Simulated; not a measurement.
# Mn2P2Rb2, PBE +U with spin-orbit coupling: a self-consistent calculation at fixed positions

Program: an electronic-structure code (development build), plane waves with its own PAW datasets. The cell is strained, with displaced atoms. It was generated, and needn't be a real material.

## Input

Lengths are in Å, energies in eV and positions fractional. Keys for the starting density, mixing and convergence are left out.

```yaml
crystal:
  lattice:
    - [4.397657, 0.00304, 0.002691]
    - [0.00304, 4.367297, -0.00448]
    - [0.005018, -0.008354, 8.183236]
  atoms:
    - { symbol: Mn, position: [0.995431, 0.978149, 0.004517], spin: 4.5, spin_axis: [0.00061, -0.00102, 1.0] }
    - { symbol: Mn, position: [0.514435, 0.509006, 0.02279], spin: 4.5, spin_axis: [0.00061, -0.00102, 1.0] }
    - { symbol: P, position: [0.021517, 0.485087, 0.175901] }
    - { symbol: P, position: [0.468284, 0.967836, 0.82042] }
    - { symbol: Rb, position: [0.005229, 0.539081, 0.641185] }
    - { symbol: Rb, position: [0.471869, 0.99918, 0.364169] }
kpoints:
  mp_grid: { grid: [4, 4, 3], shift: [0.0, 0.5, 0.5] }
magnetization:
  noncollinear: true
  spin_orbit: true
scf:
  occupations: { method: fermi_dirac }
hamiltonian:
  pseudopotentials: { kind: paw_fr }
  xc: pbe
  hubbard:
    projectors: all-electron-ortho-atomic
    sites: [{ species: Mn, l: d, u_eff: 3.07 }]
basis:
  ecutwfc: 420
```

## Result

- Free energy: -15844.8669 eV per cell, -2640.8112 eV per atom (its zero depends on the PAW datasets)
- Energy extrapolated to zero smearing: -15844.8668 eV per cell
- Valence electrons: 58
- k-points at the start of the run: 48
- Spin: spinor wavefunctions
- Total spin moment of the cell: about (0.0, 0.0, 0.0) μB

Electrons near each atom are the smooth valence density's integral over a sphere (radii in Å: Mn 1.40, P 1.39, Rb 1.40). The spheres may overlap, only waves up to 11 Å⁻¹ are summed, and the values aren't ionic charges. The spin moments are the program's own, under a smooth weight round each atom that overlaps its neighbours', so an atom can show some of a neighbour's spin and they needn't add up to the total.

| Atom | Electrons | Spin moment (x, y, z), μB |
|---|---|---|
| Mn 1 | 13.96 | -0.01, 0.00, -4.04 |
| Mn 2 | 13.98 | 0.00, 0.00, 4.04 |
| P 3 | 4.56 | 0.00, 0.00, 0.01 |
| P 4 | 4.44 | 0.00, 0.00, 0.00 |
| Rb 5 | 7.49 | 0.00, 0.00, 0.00 |
| Rb 6 | 7.49 | 0.00, 0.00, 0.00 |

Eigenvalues of the Hubbard occupation matrices (spin and orbital together):

- Mn 1 3d: 0.04 0.08 0.09 0.10 0.12 0.98 0.98 0.99 0.99 0.99
- Mn 2 3d: 0.04 0.08 0.09 0.10 0.12 0.98 0.98 0.99 0.99 0.99

Long-wave Fourier components of the smooth valence density, as the integral over the cell of the density times exp(-iG·r), in electrons:

| h k l | d, Å | Re | Im |
|---|---|---|---|
| 0 0 1 | 8.183 | 21.9 | -2.16 |
| 1 0 0 | 4.398 | 0.17 | -0.89 |
| 0 1 0 | 4.367 | 0.01 | 4.22 |
| 0 0 2 | 4.092 | 17.5 | -4.07 |
| 1 0 1 | 3.876 | 0.06 | 6.14 |
| 1 0 -1 | 3.872 | 0.56 | -2.72 |
| 0 1 -1 | 3.856 | 1.34 | 3.25 |
| 0 1 1 | 3.850 | -1.90 | -0.18 |
| 1 1 0 | 3.101 | 8.44 | -0.10 |
| 1 -1 0 | 3.097 | 8.45 | -2.68 |
| 1 0 2 | 2.997 | 1.17 | -6.90 |
| 1 0 -2 | 2.994 | -0.75 | 10.2 |
| 0 1 -2 | 2.989 | -0.26 | -11.5 |
| 0 1 2 | 2.983 | 1.33 | 14.7 |

This state isn't known to be the ground state.
